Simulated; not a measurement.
# Ru8Tm2B2, PBE: a self-consistent calculation at fixed positions

Program: an electronic-structure code (development build), plane waves with its own PAW datasets. The cell is a known structure type with other elements put in, then strained and with its atoms displaced. It was generated, and needn't be a real material.

## Input

Lengths are in Å, energies in eV and positions fractional. Keys for the starting density, mixing and convergence are left out.

```yaml
crystal:
  lattice:
    - [5.147286, -0.204583, 0.068319]
    - [-2.750818, 4.794991, -0.081861]
    - [0.095275, -0.076814, 7.397481]
  atoms:
    - { symbol: Ru, position: [0.33615, 0.678647, 0.997373] }
    - { symbol: Ru, position: [0.659331, 0.335136, 0.993496] }
    - { symbol: Tm, position: [0.022373, 0.019916, 0.007526] }
    - { symbol: Ru, position: [0.499868, 0.992754, 0.305827] }
    - { symbol: Ru, position: [0.508727, 0.513787, 0.289226] }
    - { symbol: Ru, position: [0.013833, 0.48297, 0.291848] }
    - { symbol: Ru, position: [0.01184, 0.515049, 0.716895] }
    - { symbol: Ru, position: [0.507813, 0.52601, 0.726127] }
    - { symbol: Ru, position: [0.489564, 0.992241, 0.713913] }
    - { symbol: B, position: [0.347509, 0.677155, 0.509464] }
    - { symbol: B, position: [0.675037, 0.33887, 0.488345] }
    - { symbol: Tm, position: [0.985457, 0.978242, 0.489308] }
kpoints:
  mp_grid: { grid: [4, 4, 3], shift: [0.0, 0.5, 0.0] }
magnetization:
  spin_polarized: false
scf:
  occupations: { method: fermi_dirac }
  lower_state_search: "off"
hamiltonian:
  pseudopotentials: { kind: paw }
  xc: pbe
basis:
  ecutwfc: 420
```

## Result

- Free energy: -73163.9969 eV per cell, -6096.9997 eV per atom (its zero depends on the PAW datasets)
- Energy extrapolated to zero smearing: -73163.4616 eV per cell
- Valence electrons: 180
- k-points at the start of the run: 24
- Spin: not polarised

Electrons near each atom are the smooth valence density's integral over a sphere (radii in Å: Ru 1.40, Tm 1.40, B 1.15). The spheres may overlap, only waves up to 11 Å⁻¹ are summed, and the values aren't ionic charges.

| Atom | Electrons |
|---|---|
| Ru 1 | 15.33 |
| Ru 2 | 15.24 |
| Tm 3 | 20.89 |
| Ru 4 | 15.50 |
| Ru 5 | 15.47 |
| Ru 6 | 15.62 |
| Ru 7 | 15.60 |
| Ru 8 | 15.46 |
| Ru 9 | 15.49 |
| B 10 | 3.33 |
| B 11 | 3.14 |
| Tm 12 | 20.98 |

Long-wave Fourier components of the smooth valence density, as its integral over the cell times exp(-iG·r), in electrons:

| h k l | d, Å | Re | Im |
|---|---|---|---|
| 0 0 1 | 7.394 | 3.07 | -0.66 |
| 0 1 0 | 4.681 | -1.43 | 5.14 |
| 1 -1 0 | 4.656 | -2.04 | 2.60 |
| 1 0 0 | 4.363 | -2.90 | -2.50 |
| 1 -1 1 | 3.998 | -0.20 | -4.17 |
| 0 1 -1 | 3.990 | -2.67 | -2.91 |
| 0 1 1 | 3.922 | -9.05 | -7.27 |
| 1 -1 -1 | 3.884 | -4.40 | 1.81 |
| 1 0 1 | 3.778 | -3.98 | -6.83 |
| 1 0 -1 | 3.737 | -5.24 | -1.25 |
| 0 0 2 | 3.697 | 1.20 | 7.59 |
| 1 -1 2 | 2.942 | 34.9 | -5.38 |
| 0 1 -2 | 2.929 | 37.5 | -1.61 |
| 0 1 2 | 2.875 | 39.2 | -2.81 |

This state isn't known to be the ground state.
